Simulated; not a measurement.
# Ru8Si8Ce4, r2SCAN: a self-consistent calculation at fixed positions

Program: an electronic-structure code (development build), plane waves with its own PAW datasets. The cell is a slab in vacuum. It was generated, and needn't be a real material.

## Input

Lengths are in Å, energies in eV and positions fractional. Keys for the starting density, mixing and convergence are left out.

```yaml
crystal:
  lattice:
    - [5.835066, 0.0, 0.0]
    - [-1.575775, -3.992625, 0.0]
    - [0.0, 0.0, 27.694675]
  atoms:
    - { symbol: Ru, position: [0.676058, 0.807156, 0.058844] }
    - { symbol: Ru, position: [0.916078, 0.958146, 0.207968] }
    - { symbol: Ru, position: [0.215933, 0.099078, 0.361331] }
    - { symbol: Ru, position: [0.523764, 0.297475, 0.492126] }
    - { symbol: Ru, position: [0.762388, 0.373233, 0.141783] }
    - { symbol: Ru, position: [0.023975, 0.551359, 0.280251] }
    - { symbol: Ru, position: [0.371593, 0.727793, 0.422636] }
    - { symbol: Ru, position: [0.643725, 0.873817, 0.561253] }
    - { symbol: Si, position: [0.259034, 0.689379, 0.01281] }
    - { symbol: Si, position: [0.537272, 0.697835, 0.155021] }
    - { symbol: Si, position: [0.911641, 0.97246, 0.294934] }
    - { symbol: Si, position: [0.204518, 0.061176, 0.437624] }
    - { symbol: Si, position: [0.849667, 0.456347, 0.049316] }
    - { symbol: Si, position: [0.121146, 0.587, 0.187161] }
    - { symbol: Si, position: [0.460509, 0.751808, 0.328882] }
    - { symbol: Si, position: [0.703066, 0.846529, 0.472724] }
    - { symbol: Ce, position: [0.180043, 0.123233, 0.099111] }
    - { symbol: Ce, position: [0.516112, 0.261733, 0.237089] }
    - { symbol: Ce, position: [0.854969, 0.440793, 0.378588] }
    - { symbol: Ce, position: [0.11577, 0.591944, 0.53062] }
kpoints:
  mp_grid: { grid: [4, 5, 1], shift: [0.5, 0.5, 0.0] }
magnetization:
  spin_polarized: false
scf:
  occupations: { method: fermi_dirac }
  lower_state_search: "off"
hamiltonian:
  pseudopotentials: { kind: paw }
  xc: r2scan
basis:
  ecutwfc: 500
```

## Result

- Free energy: -78600.4054 eV per cell, -3930.0203 eV per atom (its zero depends on the PAW datasets)
- Energy extrapolated to zero smearing: -78599.9883 eV per cell
- Valence electrons: 208
- k-points at the start of the run: 10
- Spin: not polarised

Electrons near each atom are the smooth valence density's integral over a sphere (radii in Å: Ru 1.40, Si 1.40, Ce 1.40). The spheres may overlap, only waves up to 11 Å⁻¹ are summed, and the values aren't ionic charges.

| Atom | Electrons |
|---|---|
| Ru 1 | 15.22 |
| Ru 2 | 15.31 |
| Ru 3 | 15.47 |
| Ru 4 | 15.28 |
| Ru 5 | 15.35 |
| Ru 6 | 15.43 |
| Ru 7 | 15.59 |
| Ru 8 | 14.92 |
| Si 9 | 2.96 |
| Si 10 | 3.69 |
| Si 11 | 4.07 |
| Si 12 | 4.65 |
| Si 13 | 3.79 |
| Si 14 | 3.74 |
| Si 15 | 3.27 |
| Si 16 | 3.81 |
| Ce 17 | 9.26 |
| Ce 18 | 9.28 |
| Ce 19 | 9.31 |
| Ce 20 | 9.20 |

Long-wave Fourier components of the smooth valence density, as its integral over the cell times exp(-iG·r), in electrons:

| h k l | d, Å | Re | Im |
|---|---|---|---|
| 0 0 1 | 27.695 | -37.6 | -106 |
| 0 0 2 | 13.847 | 20.4 | -14.2 |
| 0 0 3 | 9.232 | -26.2 | -15.6 |
| 0 0 4 | 6.924 | 4.60 | -16.7 |
| 0 0 5 | 5.539 | -1.78 | 3.64 |
| 1 0 0 | 5.428 | -1.09 | 13.4 |
| 1 0 1 | 5.326 | 19.3 | 0.89 |
| 1 0 -1 | 5.326 | 14.3 | 40.3 |
| 1 0 2 | 5.053 | 1.85 | 2.39 |
| 1 0 -2 | 5.053 | -74.8 | -1.69 |
| 1 0 3 | 4.679 | 3.31 | -3.41 |
| 1 0 -3 | 4.679 | 26.6 | -33.6 |
| 0 0 6 | 4.616 | -11.4 | -26.7 |
| 1 0 4 | 4.272 | 2.73 | 0.84 |

This state isn't known to be the ground state.
